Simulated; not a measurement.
# Br2Li2O4H8, a composed functional: a self-consistent calculation at fixed positions

Program: an electronic-structure code (development build), plane waves with its own PAW datasets. The cell is a slab in vacuum. It was generated, and needn't be a real material.

## Input

Lengths are in Å, energies in eV and positions fractional. Keys for the starting density, mixing and convergence are left out.

```yaml
crystal:
  lattice:
    - [6.681162, 0.0, 0.0]
    - [2.950676, -5.75609, 0.0]
    - [0.0, 0.0, 21.04976316]
  atoms:
    - { symbol: Br, position: [0.216457, 0.226439, 0.46827833] }
    - { symbol: Br, position: [0.72575, 0.132064, 0.58024337] }
    - { symbol: Li, position: [0.458477, 0.503606, 0.48226683] }
    - { symbol: Li, position: [0.490493, 0.858366, 0.56875365] }
    - { symbol: O, position: [0.291713, 0.748866, 0.41270538] }
    - { symbol: O, position: [0.705578, 0.311173, 0.40997311] }
    - { symbol: O, position: [0.258518, 0.690278, 0.55278017] }
    - { symbol: O, position: [0.693061, 0.660486, 0.49649975] }
    - { symbol: H, position: [0.312463, 0.886538, 0.4080061] }
    - { symbol: H, position: [0.673894, 0.188804, 0.41199791] }
    - { symbol: H, position: [0.257126, 0.651418, 0.59619498] }
    - { symbol: H, position: [0.672635, 0.731978, 0.45689168] }
    - { symbol: H, position: [0.109075, 0.827519, 0.54348079] }
    - { symbol: H, position: [0.827871, 0.541389, 0.5045677] }
    - { symbol: H, position: [0.128684, 0.8103, 0.40380502] }
    - { symbol: H, position: [0.85794, 0.252478, 0.42079597] }
kpoints:
  mp_grid: { grid: [3, 3, 1], shift: [0.5, 0.5, 0.0] }
magnetization:
  spin_polarized: false
scf:
  occupations: { method: cold, width: 0.0564 }
  lower_state_search: "off"
hamiltonian:
  pseudopotentials: { kind: paw }
  xc: { exchange: { b88: 0.43, rpw86: 0.57 }, correlation: lyp }
efield:
  axis: 3
  dipole_correction: true
basis:
  ecutwfc: 420
```

## Result

- Free energy: -8449.1251 eV per cell, -528.0703 eV per atom (its zero depends on the PAW datasets)
- Energy extrapolated to zero smearing: -8449.1251 eV per cell
- Valence electrons: 52
- k-points at the start of the run: 5
- Spin: not polarised

Electrons near each atom are the smooth valence density's integral over a sphere (radii in Å: Br 1.40, Li 1.40, O 0.95, H 0.66). The spheres may overlap, only waves up to 11 Å⁻¹ are summed, and the values aren't ionic charges.

| Atom | Electrons |
|---|---|
| Br 1 | 6.06 |
| Br 2 | 6.02 |
| Li 3 | 2.96 |
| Li 4 | 2.53 |
| O 5 | 5.96 |
| O 6 | 6.06 |
| O 7 | 5.98 |
| O 8 | 6.10 |
| H 9 | 1.06 |
| H 10 | 1.22 |
| H 11 | 1.09 |
| H 12 | 1.13 |
| H 13 | 0.94 |
| H 14 | 1.25 |
| H 15 | 0.99 |
| H 16 | 1.13 |

Long-wave Fourier components of the smooth valence density, as its integral over the cell times exp(-iG·r), in electrons:

| h k l | d, Å | Re | Im |
|---|---|---|---|
| 0 0 1 | 21.050 | -47.1 | -3.13 |
| 0 0 2 | 10.525 | 34.3 | 5.09 |
| 0 0 3 | 7.017 | -17.7 | -5.11 |
| 1 0 0 | 5.946 | -8.85 | -0.91 |
| 0 1 0 | 5.756 | -3.39 | 4.22 |
| 1 0 1 | 5.722 | 6.78 | 1.43 |
| 1 0 -1 | 5.722 | 9.34 | 0.75 |
| 1 1 0 | 5.607 | 14.6 | -4.22 |
| 0 1 1 | 5.552 | 2.00 | -1.87 |
| 0 1 -1 | 5.552 | 5.31 | -6.87 |
| 1 1 1 | 5.418 | -15.9 | 1.80 |
| 1 1 -1 | 5.418 | -7.83 | 6.96 |
| 0 0 4 | 5.262 | 2.54 | 3.18 |
| 1 0 2 | 5.177 | -4.04 | -1.93 |

This state isn't known to be the ground state.
